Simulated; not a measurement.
# Ni2C2O6, r2SCAN: a self-consistent calculation at fixed positions

Program: an electronic-structure code (development build), plane waves with its own PAW datasets. The cell is strained, with displaced atoms. It was generated, and needn't be a real material.

## Input

Lengths are in Å, energies in eV and positions fractional. Keys for the starting density, mixing and convergence are left out.

```yaml
crystal:
  lattice:
    - [2.341172, 4.059817, 0.005739]
    - [-2.346549, 4.062921, 0.003897]
    - [-2.342791, 1.361277, 5.000611]
  atoms:
    - { symbol: Ni, position: [0.029888, 0.990873, 0.014858] }
    - { symbol: Ni, position: [0.500221, 0.004948, 0.500018] }
    - { symbol: C, position: [0.266839, 0.517876, 0.738225] }
    - { symbol: C, position: [0.748278, 0.504973, 0.241113] }
    - { symbol: O, position: [0.5221, 0.24586, 0.746549] }
    - { symbol: O, position: [0.253683, 0.75947, 0.763781] }
    - { symbol: O, position: [0.959841, 0.514763, 0.742524] }
    - { symbol: O, position: [0.460536, 0.793389, 0.220501] }
    - { symbol: O, position: [0.770089, 0.201384, 0.264468] }
    - { symbol: O, position: [0.014913, 0.524321, 0.225266] }
kpoints:
  mp_grid: { grid: [5, 5, 4], shift: [0.5, 0.0, 0.5] }
magnetization:
  spin_polarized: false
scf:
  occupations: { method: fermi_dirac }
  lower_state_search: "off"
hamiltonian:
  pseudopotentials: { kind: paw }
  xc: r2scan
basis:
  ecutwfc: 500
```

## Result

- Free energy: -15599.5288 eV per cell, -1559.9529 eV per atom (its zero depends on the PAW datasets)
- Energy extrapolated to zero smearing: -15599.3908 eV per cell
- Valence electrons: 80
- k-points at the start of the run: 50
- Spin: not polarised

Electrons near each atom are the smooth valence density's integral over a sphere (radii in Å: Ni 1.38, C 1.06, O 0.95). The spheres may overlap, only waves up to 11 Å⁻¹ are summed, and the values aren't ionic charges.

| Atom | Electrons |
|---|---|
| Ni 1 | 17.61 |
| Ni 2 | 17.28 |
| C 3 | 6.24 |
| C 4 | 5.65 |
| O 5 | 6.06 |
| O 6 | 6.16 |
| O 7 | 5.78 |
| O 8 | 5.97 |
| O 9 | 5.91 |
| O 10 | 5.95 |

Long-wave Fourier components of the smooth valence density, as the integral over the cell of the density times exp(-iG·r), in electrons:

| h k l | d, Å | Re | Im |
|---|---|---|---|
| 0 0 1 | 5.000 | 1.31 | -1.27 |
| 0 1 1 | 3.922 | -0.27 | -0.65 |
| 1 0 0 | 3.919 | 0.00 | -2.53 |
| 1 1 0 | 3.918 | 0.88 | -0.61 |
| 1 1 1 | 3.575 | 16.9 | -3.75 |
| 0 1 0 | 3.571 | 17.7 | 1.94 |
| 1 0 -1 | 3.566 | 17.8 | -1.12 |
| 1 0 1 | 2.757 | 34.0 | -5.49 |
| 0 1 2 | 2.756 | 36.3 | -1.14 |
| 1 1 -1 | 2.752 | 34.4 | -2.86 |
| 0 0 2 | 2.500 | -1.51 | -4.48 |
| 1 1 2 | 2.416 | -2.47 | -1.47 |
| 0 1 -1 | 2.413 | -0.52 | 5.55 |
| 1 0 -2 | 2.410 | 0.15 | -0.26 |

This state isn't known to be the ground state. Spin polarisation was switched off, and a magnetic state may lie much lower.
